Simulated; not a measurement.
# Ni4Nd2Si4, a composed functional: a self-consistent calculation at fixed positions

Program: an electronic-structure code (development build), plane waves with its own PAW datasets. The cell is a slab in vacuum. It was generated, and needn't be a real material.

## Input

Lengths are in Å, energies in eV and positions fractional. Keys for the starting density, mixing and convergence are left out.

```yaml
crystal:
  lattice:
    - [5.616521, 0.0, 0.0]
    - [1.377997, -3.851182, 0.0]
    - [0.0, 0.0, 19.734752]
  atoms:
    - { symbol: Ni, position: [0.770753, 0.117213, 0.173735] }
    - { symbol: Ni, position: [0.086579, 0.996119, 0.367615] }
    - { symbol: Ni, position: [0.628109, 0.695679, 0.073466] }
    - { symbol: Ni, position: [0.940117, 0.554242, 0.272419] }
    - { symbol: Nd, position: [0.03848, 0.986005, 0.023999] }
    - { symbol: Nd, position: [0.35238, 0.862636, 0.222456] }
    - { symbol: Si, position: [0.406096, 0.308591, 0.095453] }
    - { symbol: Si, position: [0.722408, 0.173622, 0.294815] }
    - { symbol: Si, position: [0.983496, 0.531834, 0.149255] }
    - { symbol: Si, position: [0.286064, 0.39287, 0.344176] }
kpoints:
  mp_grid: { grid: [4, 5, 1], shift: [0.5, 0.5, 0.0] }
magnetization:
  spin_polarized: false
scf:
  occupations: { method: fermi_dirac }
  lower_state_search: standard
hamiltonian:
  pseudopotentials: { kind: paw }
  xc: { exchange: r2scan, correlation: pbe }
basis:
  ecutwfc: 500
```

## Result

- Free energy: -40619.3152 eV per cell, -4061.9315 eV per atom (its zero depends on the PAW datasets)
- Energy extrapolated to zero smearing: -40618.8884 eV per cell
- Valence electrons: 116
- k-points at the start of the run: 10
- Spin: not polarised

Electrons near each atom are the smooth valence density's integral over a sphere (radii in Å: Ni 1.38, Nd 1.40, Si 1.40). The spheres may overlap, only waves up to 11 Å⁻¹ are summed, and the values aren't ionic charges.

| Atom | Electrons |
|---|---|
| Ni 1 | 17.75 |
| Ni 2 | 17.48 |
| Ni 3 | 17.61 |
| Ni 4 | 17.77 |
| Nd 5 | 11.48 |
| Nd 6 | 11.47 |
| Si 7 | 3.42 |
| Si 8 | 3.44 |
| Si 9 | 3.54 |
| Si 10 | 3.37 |

Long-wave Fourier components of the smooth valence density, as its integral over the cell times exp(-iG·r), in electrons:

| h k l | d, Å | Re | Im |
|---|---|---|---|
| 0 0 1 | 19.735 | 27.8 | -82.6 |
| 0 0 2 | 9.867 | -21.9 | -15.9 |
| 0 0 3 | 6.578 | 13.2 | -6.97 |
| 1 0 0 | 5.288 | 22.9 | 13.4 |
| 1 0 1 | 5.108 | -1.27 | 1.11 |
| 1 0 -1 | 5.108 | -22.0 | 36.0 |
| 0 0 4 | 4.934 | -0.47 | -15.8 |
| 1 0 2 | 4.661 | 15.2 | 19.1 |
| 1 0 -2 | 4.661 | -34.9 | -26.0 |
| 1 0 3 | 4.122 | 21.9 | -7.63 |
| 1 0 -3 | 4.122 | 19.2 | -24.0 |
| 0 0 5 | 3.947 | 6.97 | -7.29 |
| 0 1 0 | 3.851 | 17.6 | 12.6 |
| 0 1 1 | 3.780 | 6.45 | -0.42 |

This state isn't known to be the ground state.
